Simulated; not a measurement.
# DyS2Zr, PBE: a self-consistent calculation at fixed positions

Program: an electronic-structure code (development build), plane waves with its own PAW datasets. The cell is a known structure type with other elements put in, then strained and with its atoms displaced. It was generated, and needn't be a real material.

## Input

Lengths are in Å, energies in eV and positions fractional. Keys for the starting density, mixing and convergence are left out.

```yaml
crystal:
  lattice:
    - [1.876876, 3.22062, 0.031193]
    - [-1.934586, 3.253939, 0.019652]
    - [0.040921, -2.10303, 6.847579]
  atoms:
    - { symbol: Dy, position: [0.511152, 0.474815, 0.484891] }
    - { symbol: S, position: [0.192867, 0.234017, 0.665732] }
    - { symbol: S, position: [0.775666, 0.768824, 0.338872] }
    - { symbol: Zr, position: [0.967298, 0.02063, 0.003837] }
kpoints:
  mp_grid: { grid: [6, 6, 3], shift: [0.0, 0.5, 0.5] }
magnetization:
  spin_polarized: false
scf:
  occupations: { method: fermi_dirac }
  lower_state_search: "off"
hamiltonian:
  pseudopotentials: { kind: paw }
  xc: pbe
basis:
  ecutwfc: 420
```

## Result

- Free energy: -16593.1895 eV per cell, -4148.2974 eV per atom (its zero depends on the PAW datasets)
- Energy extrapolated to zero smearing: -16592.9032 eV per cell
- Valence electrons: 44
- k-points at the start of the run: 54
- Spin: not polarised

Electrons near each atom are the smooth valence density's integral over a sphere (radii in Å: Dy 1.40, S 1.32, Zr 1.40). The spheres may overlap, only waves up to 11 Å⁻¹ are summed, and the values aren't ionic charges.

| Atom | Electrons |
|---|---|
| Dy 1 | 18.59 |
| S 2 | 5.53 |
| S 3 | 5.67 |
| Zr 4 | 9.65 |

Long-wave Fourier components of the smooth valence density, as its integral over the cell times exp(-iG·r), in electrons:

| h k l | d, Å | Re | Im |
|---|---|---|---|
| 0 0 1 | 6.864 | -13.1 | -1.88 |
| 0 0 2 | 3.432 | 17.5 | 2.38 |
| 0 1 0 | 3.269 | -6.39 | -2.97 |
| 1 0 0 | 3.226 | -5.71 | 2.39 |
| 1 1 -1 | 3.189 | -6.14 | 0.82 |
| 0 1 -1 | 3.149 | 14.0 | 0.16 |
| 1 1 0 | 3.102 | 13.7 | 1.13 |
| 1 0 -1 | 3.095 | 13.3 | -1.41 |
| 0 1 1 | 2.787 | 20.5 | 2.12 |
| 1 0 1 | 2.771 | 20.3 | 1.50 |
| 1 1 -2 | 2.720 | 20.0 | -0.17 |
| 0 1 -2 | 2.577 | -3.15 | 0.02 |
| 1 1 1 | 2.565 | -3.16 | -1.56 |
| 1 0 -2 | 2.539 | -3.39 | 4.43 |

This state isn't known to be the ground state.
